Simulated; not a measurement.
# Tl3Cl3O12, PBE: a self-consistent calculation at fixed positions

Program: an electronic-structure code (development build), plane waves with its own PAW datasets. The cell is a slab in vacuum. It was generated, and needn't be a real material.

## Input

Lengths are in Å, energies in eV and positions fractional. Keys for the starting density, mixing and convergence are left out.

```yaml
crystal:
  lattice:
    - [5.444463, 0.0, 0.0]
    - [-2.722523, -4.707552, 0.0]
    - [0.0, 0.0, 20.510028]
  atoms:
    - { symbol: Tl, position: [0.567592, 0.432605, 0.037139] }
    - { symbol: Tl, position: [0.887111, 0.094033, 0.256226] }
    - { symbol: Tl, position: [0.235522, 0.762926, 0.468504] }
    - { symbol: Cl, position: [0.239065, 0.768237, 0.144683] }
    - { symbol: Cl, position: [0.552394, 0.418888, 0.365945] }
    - { symbol: Cl, position: [0.905102, 0.105478, 0.577954] }
    - { symbol: O, position: [0.403681, 0.109866, 0.177114] }
    - { symbol: O, position: [0.7119, 0.771725, 0.3956] }
    - { symbol: O, position: [0.07174, 0.452516, 0.610555] }
    - { symbol: O, position: [0.415076, 0.615116, 0.173223] }
    - { symbol: O, position: [0.701902, 0.281869, 0.390237] }
    - { symbol: O, position: [0.070945, 0.928023, 0.60917] }
    - { symbol: O, position: [0.222372, 0.784665, 0.066068] }
    - { symbol: O, position: [0.551882, 0.428451, 0.28426] }
    - { symbol: O, position: [0.912923, 0.124928, 0.495115] }
    - { symbol: O, position: [0.883272, 0.597522, 0.174001] }
    - { symbol: O, position: [0.222629, 0.26716, 0.391856] }
    - { symbol: O, position: [0.560396, 0.930541, 0.607069] }
kpoints:
  mp_grid: { grid: [4, 4, 1], shift: [0.0, 0.0, 0.0] }
magnetization:
  spin_polarized: false
scf:
  occupations: { method: fermi_dirac }
  lower_state_search: "off"
hamiltonian:
  pseudopotentials: { kind: paw }
  xc: pbe
basis:
  ecutwfc: 420
```

## Result

- Free energy: -44344.7158 eV per cell, -2463.5953 eV per atom (its zero depends on the PAW datasets)
- Energy extrapolated to zero smearing: -44344.6535 eV per cell
- Valence electrons: 132
- k-points at the start of the run: 10
- Spin: not polarised

Electrons near each atom are the smooth valence density's integral over a sphere (radii in Å: Tl 1.40, Cl 1.28, O 0.95). The spheres may overlap, only waves up to 11 Å⁻¹ are summed, and the values aren't ionic charges.

| Atom | Electrons |
|---|---|
| Tl 1 | 11.05 |
| Tl 2 | 11.07 |
| Tl 3 | 11.08 |
| Cl 4 | 7.46 |
| Cl 5 | 8.32 |
| Cl 6 | 7.09 |
| O 7 | 5.47 |
| O 8 | 5.46 |
| O 9 | 5.39 |
| O 10 | 5.53 |
| O 11 | 5.88 |
| O 12 | 5.41 |
| O 13 | 5.63 |
| O 14 | 5.55 |
| O 15 | 5.49 |
| O 16 | 5.43 |
| O 17 | 5.58 |
| O 18 | 5.42 |

Long-wave Fourier components of the smooth valence density, as its integral over the cell times exp(-iG·r), in electrons:

| h k l | d, Å | Re | Im |
|---|---|---|---|
| 0 0 1 | 20.510 | -28.7 | -49.7 |
| 0 0 2 | 10.255 | 12.4 | -21.1 |
| 0 0 3 | 6.837 | -2.54 | -1.32 |
| 0 0 4 | 5.128 | -14.7 | 1.35 |
| 1 -1 0 | 4.713 | -0.19 | -1.18 |
| 1 0 0 | 4.713 | -2.72 | -0.53 |
| 0 1 0 | 4.708 | -0.38 | -0.02 |
| 1 -1 1 | 4.594 | -7.95 | -26.6 |
| 1 -1 -1 | 4.594 | 9.62 | -12.8 |
| 1 0 1 | 4.593 | -12.8 | 8.29 |
| 1 0 -1 | 4.593 | -20.5 | -16.7 |
| 0 1 1 | 4.588 | -19.9 | 15.6 |
| 0 1 -1 | 4.588 | -12.6 | -3.22 |
| 1 -1 2 | 4.283 | -7.22 | 12.8 |

This state isn't known to be the ground state.
